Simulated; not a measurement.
# Ru3B2Gd, PBE: a self-consistent calculation at fixed positions

Program: an electronic-structure code (development build), plane waves with its own PAW datasets. The cell is a known structure type with other elements put in, then strained and with its atoms displaced. It was generated, and needn't be a real material.

## Input

Lengths are in Å, energies in eV and positions fractional. Keys for the starting density, mixing and convergence are left out.

```yaml
crystal:
  lattice:
    - [2.777086, 4.820047, -0.014557]
    - [-2.757999, 4.809028, -0.016934]
    - [0.001286, -0.009839, 3.007436]
  atoms:
    - { symbol: Ru, position: [0.483464, 0.513359, 0.471743] }
    - { symbol: Ru, position: [0.492678, 0.973042, 0.532788] }
    - { symbol: Ru, position: [0.004467, 0.506108, 0.564336] }
    - { symbol: B, position: [0.349998, 0.353111, 0.063273] }
    - { symbol: B, position: [0.624093, 0.636222, 0.024033] }
    - { symbol: Gd, position: [0.021108, 0.980939, 0.940018] }
kpoints:
  mp_grid: { grid: [4, 4, 6], shift: [0.5, 0.5, 0.0] }
magnetization:
  spin_polarized: false
scf:
  occupations: { method: fermi_dirac }
  lower_state_search: "off"
hamiltonian:
  pseudopotentials: { kind: paw }
  xc: pbe
basis:
  ecutwfc: 420
```

## Result

- Free energy: -27274.1024 eV per cell, -4545.6837 eV per atom (its zero depends on the PAW datasets)
- Energy extrapolated to zero smearing: -27273.7057 eV per cell
- Valence electrons: 72
- k-points at the start of the run: 48
- Spin: not polarised

Electrons near each atom are the smooth valence density's integral over a sphere (radii in Å: Ru 1.40, B 1.15, Gd 1.40). The spheres may overlap, only waves up to 11 Å⁻¹ are summed, and the values aren't ionic charges.

| Atom | Electrons |
|---|---|
| Ru 1 | 16.05 |
| Ru 2 | 15.36 |
| Ru 3 | 15.30 |
| B 4 | 3.26 |
| B 5 | 3.44 |
| Gd 6 | 16.02 |

Long-wave Fourier components of the smooth valence density, as its integral over the cell times exp(-iG·r), in electrons:

| h k l | d, Å | Re | Im |
|---|---|---|---|
| 1 1 0 | 4.814 | 0.72 | -1.95 |
| 1 0 0 | 4.807 | -1.72 | -4.45 |
| 0 1 0 | 4.790 | -1.82 | 5.41 |
| 0 0 1 | 3.007 | -15.4 | 7.16 |
| 2 1 0 | 2.781 | 2.44 | 1.07 |
| 1 2 0 | 2.772 | 3.36 | -2.38 |
| 1 -1 0 | 2.768 | 2.71 | 0.37 |
| 1 1 -1 | 2.558 | 14.8 | 3.71 |
| 1 0 -1 | 2.552 | 15.2 | -6.42 |
| 0 1 -1 | 2.552 | 15.6 | -4.90 |
| 1 0 1 | 2.547 | 15.7 | 6.96 |
| 1 1 1 | 2.543 | 15.6 | -2.04 |
| 0 1 1 | 2.542 | 13.7 | 2.29 |
| 2 2 0 | 2.407 | 28.7 | 1.84 |

This state isn't known to be the ground state.
